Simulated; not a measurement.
# Mo3Pd3Cd3, r2SCAN: a self-consistent calculation at fixed positions

Program: an electronic-structure code (development build), plane waves with its own PAW datasets. The cell is a known structure type with other elements put in, at an estimated volume. It was generated, and needn't be a real material.

## Input

Lengths are in Å, energies in eV and positions fractional. Keys for the starting density, mixing and convergence are left out.

```yaml
crystal:
  lattice:
    - [3.560413, 6.166812, 0.0]
    - [-3.560413, 6.166812, 0.0]
    - [0.0, 0.0, 3.6795]
  atoms:
    - { symbol: Mo, position: [0.59347, 0.40653, 0.0] }
    - { symbol: Mo, position: [0.40653, 0.0, 0.0] }
    - { symbol: Mo, position: [0.0, 0.59347, 0.0] }
    - { symbol: Pd, position: [0.0, 0.0, 0.0] }
    - { symbol: Pd, position: [0.6667, 0.6666, 0.5] }
    - { symbol: Pd, position: [0.3333, 0.3334, 0.5] }
    - { symbol: Cd, position: [0.25365, 0.74635, 0.5] }
    - { symbol: Cd, position: [0.74635, 0.0, 0.5] }
    - { symbol: Cd, position: [0.0, 0.25365, 0.5] }
kpoints:
  mp_grid: { grid: [3, 3, 5], shift: [0.0, 0.0, 0.5] }
magnetization:
  spin_polarized: false
scf:
  occupations: { method: gaussian, width: 0.0276 }
  lower_state_search: "off"
hamiltonian:
  pseudopotentials: { kind: paw }
  xc: r2scan
basis:
  ecutwfc: 500
```

## Result

- Free energy: -60659.2225 eV per cell, -6739.9136 eV per atom (its zero depends on the PAW datasets)
- Energy extrapolated to zero smearing: -60659.2200 eV per cell
- Valence electrons: 156
- k-points at the start of the run: 12
- Spin: not polarised

Electrons near each atom are the smooth valence density's integral over a sphere (radii in Å: Mo 1.40, Pd 1.40, Cd 1.40). The spheres may overlap, only waves up to 11 Å⁻¹ are summed, and the values aren't ionic charges.

| Atom | Electrons |
|---|---|
| Mo 1 | 12.22 |
| Mo 2 | 12.22 |
| Mo 3 | 12.22 |
| Pd 4 | 17.66 |
| Pd 5 | 17.44 |
| Pd 6 | 17.44 |
| Cd 7 | 19.02 |
| Cd 8 | 19.02 |
| Cd 9 | 19.02 |

Long-wave Fourier components of the smooth valence density, as its integral over the cell times exp(-iG·r), in electrons:

| h k l | d, Å | Re | Im |
|---|---|---|---|
| 0 1 0 | 6.167 | 9.17 | 0.00 |
| 1 1 0 | 6.167 | 9.19 | 0.00 |
| 1 0 0 | 6.167 | 9.19 | 0.00 |
| 0 0 1 | 3.679 | -31.4 | 0.00 |
| 1 2 0 | 3.560 | 12.4 | 12.3 |
| 1 -1 0 | 3.560 | 12.4 | 12.3 |
| 2 1 0 | 3.560 | 12.4 | -12.3 |
| 0 1 1 | 3.160 | 5.63 | 0.00 |
| 0 1 -1 | 3.160 | 5.63 | 0.00 |
| 1 0 1 | 3.160 | 5.62 | 0.00 |
| 1 0 -1 | 3.160 | 5.62 | 0.00 |
| 1 1 1 | 3.160 | 5.62 | 0.00 |
| 1 1 -1 | 3.160 | 5.62 | 0.00 |
| 0 2 0 | 3.083 | 0.23 | 0.00 |

This state isn't known to be the ground state.
